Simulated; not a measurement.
# In2Si2O7N, a composed functional +U: a self-consistent calculation at fixed positions

Program: an electronic-structure code (development build), plane waves with its own PAW datasets. The cell is a crystal's, with a point defect. It was generated, and needn't be a real material.

## Input

Lengths are in Å, energies in eV and positions fractional. Keys for the starting density, mixing and convergence are left out.

```yaml
crystal:
  lattice:
    - [3.376472, 4.371184, 0.092917]
    - [3.287525, -4.302685, -0.151028]
    - [1.100317, -0.11917, -4.567069]
  atoms:
    - { symbol: In, position: [0.283026, 0.678962, 0.013451] }
    - { symbol: In, position: [0.692392, 0.295092, 0.985526] }
    - { symbol: Si, position: [0.234382, 0.211264, 0.603104] }
    - { symbol: Si, position: [0.828483, 0.785484, 0.408196] }
    - { symbol: O, position: [0.952565, 0.00441, 0.513709] }
    - { symbol: O, position: [0.376914, 0.383109, 0.294583] }
    - { symbol: O, position: [0.597445, 0.601624, 0.739686] }
    - { symbol: O, position: [0.413657, 0.064783, 0.779933] }
    - { symbol: O, position: [0.930974, 0.607964, 0.238744] }
    - { symbol: O, position: [0.59796, 0.938918, 0.20574] }
    - { symbol: O, position: [0.085321, 0.3779, 0.781374] }
    - { symbol: "N", position: [0.14265, 0.13076, 0.074085] }
kpoints:
  mp_grid: { grid: [4, 4, 4], shift: [0.5, 0.5, 0.5] }
magnetization:
  spin_polarized: false
scf:
  occupations: { method: fermi_dirac, width: 0.1172 }
  lower_state_search: "off"
hamiltonian:
  pseudopotentials: { kind: paw }
  xc: { exchange: r2scan, correlation: pbe }
  hubbard:
    projectors: all-electron-ortho-atomic
    sites: [{ species: In, l: d, u_eff: 3.7 }]
basis:
  ecutwfc: 500
```

## Result

- Free energy: -16863.2503 eV per cell, -1405.2709 eV per atom (its zero depends on the PAW datasets)
- Energy extrapolated to zero smearing: -16863.1630 eV per cell
- Valence electrons: 81
- k-points at the start of the run: 32
- Spin: not polarised

Electrons near each atom are the smooth valence density's integral over a sphere (radii in Å: In 1.40, Si 1.40, O 0.95, N 1.02). The spheres may overlap, only waves up to 11 Å⁻¹ are summed, and the values aren't ionic charges.

| Atom | Electrons |
|---|---|
| In 1 | 11.64 |
| In 2 | 11.74 |
| Si 3 | 6.92 |
| Si 4 | 7.32 |
| O 5 | 6.09 |
| O 6 | 5.97 |
| O 7 | 5.80 |
| O 8 | 5.92 |
| O 9 | 5.97 |
| O 10 | 5.80 |
| O 11 | 5.84 |
| N 12 | 4.56 |

Eigenvalues of the Hubbard occupation matrices (for one spin):

- In 1 4d: 1.00 1.00 1.00 1.00 1.00
- In 2 4d: 0.99 1.00 1.00 1.00 1.00

Long-wave Fourier components of the smooth valence density, as its integral over the cell times exp(-iG·r), in electrons:

| h k l | d, Å | Re | Im |
|---|---|---|---|
| 1 0 0 | 5.265 | -4.63 | -3.22 |
| 0 1 0 | 5.098 | -4.26 | -4.76 |
| 0 0 1 | 4.552 | 16.6 | -1.22 |
| 1 -1 0 | 4.331 | -1.25 | 1.59 |
| 0 1 1 | 3.855 | -1.01 | -3.10 |
| 1 0 1 | 3.762 | -5.40 | -6.13 |
| 1 1 0 | 3.231 | 1.13 | 1.59 |
| 1 -1 -1 | 3.231 | -18.4 | -0.16 |
| 1 0 -1 | 3.194 | -8.71 | -1.18 |
| 0 1 -1 | 3.069 | -10.8 | -1.57 |
| 1 -1 1 | 3.052 | -18.3 | -0.84 |
| 1 1 1 | 3.003 | 19.3 | -1.30 |
| 2 -1 0 | 2.670 | 11.2 | -0.32 |
| 2 0 0 | 2.632 | 0.32 | -2.08 |

This state isn't known to be the ground state.
